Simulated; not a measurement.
# Ba2Cu2S6, PBE +U: a self-consistent calculation at fixed positions

Program: an electronic-structure code (development build), plane waves with its own PAW datasets. The cell is a known structure type with other elements put in, at an estimated volume. It was generated, and needn't be a real material.

## Input

Lengths are in Å, energies in eV and positions fractional. Keys for the starting density, mixing and convergence are left out.

```yaml
crystal:
  lattice:
    - [6.7782272, 0.0, 0.0]
    - [-3.3891136, 5.87011872, 0.0]
    - [0.0, 0.0, 5.66805018]
  atoms:
    - { symbol: Ba, position: [0.3333, 0.6667, 0.75] }
    - { symbol: Ba, position: [0.6666, 0.3333, 0.25] }
    - { symbol: Cu, position: [0.0, 0.0, 0.0], spin: 1.0 }
    - { symbol: Cu, position: [0.0, 0.0, 0.5], spin: -1.0 }
    - { symbol: S, position: [0.16531, 0.33062, 0.25] }
    - { symbol: S, position: [0.83469, 0.16531, 0.75] }
    - { symbol: S, position: [0.66938, 0.83469, 0.25] }
    - { symbol: S, position: [0.83469, 0.66938, 0.75] }
    - { symbol: S, position: [0.16531, 0.83469, 0.25] }
    - { symbol: S, position: [0.33062, 0.16531, 0.75] }
kpoints:
  mp_grid: { grid: [3, 3, 3], shift: [0.0, 0.0, 0.0] }
magnetization:
  spin_polarized: true
scf:
  occupations: { method: fermi_dirac }
hamiltonian:
  pseudopotentials: { kind: paw }
  xc: pbe
  hubbard:
    projectors: all-electron-ortho-atomic
    sites:
      - { species: Cu, l: d, u_eff: 1.97 }
      - { species: S, l: p, u_eff: 0.0 }
    v: [{ species: [Cu, S], l: [d, p], v: 0.81, r_cut: 2.884 }]
basis:
  ecutwfc: 420
```

## Result

- Free energy: -30568.1178 eV per cell, -3056.8118 eV per atom (its zero depends on the PAW datasets)
- Energy extrapolated to zero smearing: -30567.9766 eV per cell
- Valence electrons: 94
- k-points at the start of the run: 10
- Spin: collinear
- Total spin moment of the cell: about -2.5 μB

Electrons near each atom are the smooth valence density's integral over a sphere (radii in Å: Ba 1.40, Cu 1.40, S 1.32). The spheres may overlap, only waves up to 11 Å⁻¹ are summed, and the values aren't ionic charges. The spin moments are the program's own, from other spheres that don't overlap.

| Atom | Electrons | Spin moment, μB |
|---|---|---|
| Ba 1 | 7.32 | -0.02 |
| Ba 2 | 7.32 | -0.02 |
| Cu 3 | 18.68 | -0.29 |
| Cu 4 | 18.68 | -0.29 |
| S 5 | 5.20 | -0.21 |
| S 6 | 5.20 | -0.21 |
| S 7 | 5.20 | -0.21 |
| S 8 | 5.20 | -0.21 |
| S 9 | 5.20 | -0.21 |
| S 10 | 5.20 | -0.21 |

Long-wave Fourier components of the smooth valence density, as its integral over the cell times exp(-iG·r), in electrons:

| h k l | d, Å | Re | Im |
|---|---|---|---|
| 0 1 0 | 5.870 | 32.9 | 0.00 |
| 1 0 0 | 5.870 | 32.9 | 0.00 |
| 1 -1 0 | 5.870 | 32.9 | 0.00 |
| 0 1 1 | 4.077 | -2.59 | 0.00 |
| 0 1 -1 | 4.077 | 2.58 | 0.00 |
| 1 0 1 | 4.077 | 2.58 | 0.00 |
| 1 0 -1 | 4.077 | -2.58 | 0.00 |
| 1 -1 1 | 4.077 | -2.58 | 0.00 |
| 1 -1 -1 | 4.077 | 2.58 | 0.00 |
| 1 1 0 | 3.389 | 32.2 | 0.00 |
| 1 -2 0 | 3.389 | 32.2 | 0.00 |
| 2 -1 0 | 3.389 | 32.2 | 0.01 |
| 0 2 0 | 2.935 | 17.9 | 0.00 |
| 2 0 0 | 2.935 | 17.9 | 0.00 |

This state isn't known to be the ground state.
